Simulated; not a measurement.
# BeBa2, a composed functional: a self-consistent calculation at fixed positions

Program: an electronic-structure code (development build), plane waves with its own PAW datasets. The cell is a known structure type with other elements put in, then strained and with its atoms displaced. It was generated, and needn't be a real material.

## Input

Lengths are in Å, energies in eV and positions fractional. Keys for the starting density, mixing and convergence are left out.

```yaml
crystal:
  lattice:
    - [-0.02101, 4.113175, -0.000526]
    - [4.105992, -0.02101, -0.015332]
    - [2.069767, 2.047018, -7.285887]
  atoms:
    - { symbol: Be, position: [0.979999, 0.054346, 0.951977] }
    - { symbol: Ba, position: [0.312958, 0.390839, 0.278783] }
    - { symbol: Ba, position: [0.606128, 0.618642, 0.687916] }
kpoints:
  mp_grid: { grid: [5, 5, 3], shift: [0.0, 0.5, 0.0] }
magnetization:
  spin_polarized: false
scf:
  occupations: { method: fermi_dirac }
  lower_state_search: "off"
hamiltonian:
  pseudopotentials: { kind: paw }
  xc:
    exchange: { pbe: { weight: 1.0, kappa: 0.59, mu: 0.2524 } }
    correlation: { pbe: { weight: 1.0, beta: 0.0349 } }
basis:
  ecutwfc: 420
```

## Result

- Free energy: -12074.3955 eV per cell, -4024.7985 eV per atom (its zero depends on the PAW datasets)
- Energy extrapolated to zero smearing: -12074.3312 eV per cell
- Valence electrons: 22
- k-points at the start of the run: 38
- Spin: not polarised

Electrons near each atom are the smooth valence density's integral over a sphere (radii in Å: Be 1.31, Ba 1.40). The spheres may overlap, only waves up to 11 Å⁻¹ are summed, and the values aren't ionic charges.

| Atom | Electrons |
|---|---|
| Be 1 | 1.28 |
| Ba 2 | 7.36 |
| Ba 3 | 7.38 |

Long-wave Fourier components of the smooth valence density, as its integral over the cell times exp(-iG·r), in electrons:

| h k l | d, Å | Re | Im |
|---|---|---|---|
| 0 0 1 | 7.278 | -2.85 | 0.05 |
| 0 1 1 | 3.959 | -3.26 | -0.38 |
| 1 0 1 | 3.958 | -4.73 | -1.72 |
| 1 0 0 | 3.958 | -4.96 | -1.41 |
| 0 1 0 | 3.944 | -6.66 | -0.11 |
| 0 0 2 | 3.639 | -6.95 | -1.16 |
| 0 1 2 | 3.146 | 7.70 | 1.44 |
| 1 0 2 | 3.138 | 6.52 | 3.44 |
| 1 0 -1 | 3.137 | 7.27 | 0.90 |
| 0 1 -1 | 3.123 | 6.45 | -1.16 |
| 1 -1 0 | 2.921 | 6.51 | 1.99 |
| 1 1 1 | 2.891 | 6.32 | 2.04 |
| 1 -1 -1 | 2.715 | -2.39 | -0.45 |
| 1 -1 1 | 2.706 | -0.28 | 0.02 |

This state isn't known to be the ground state.
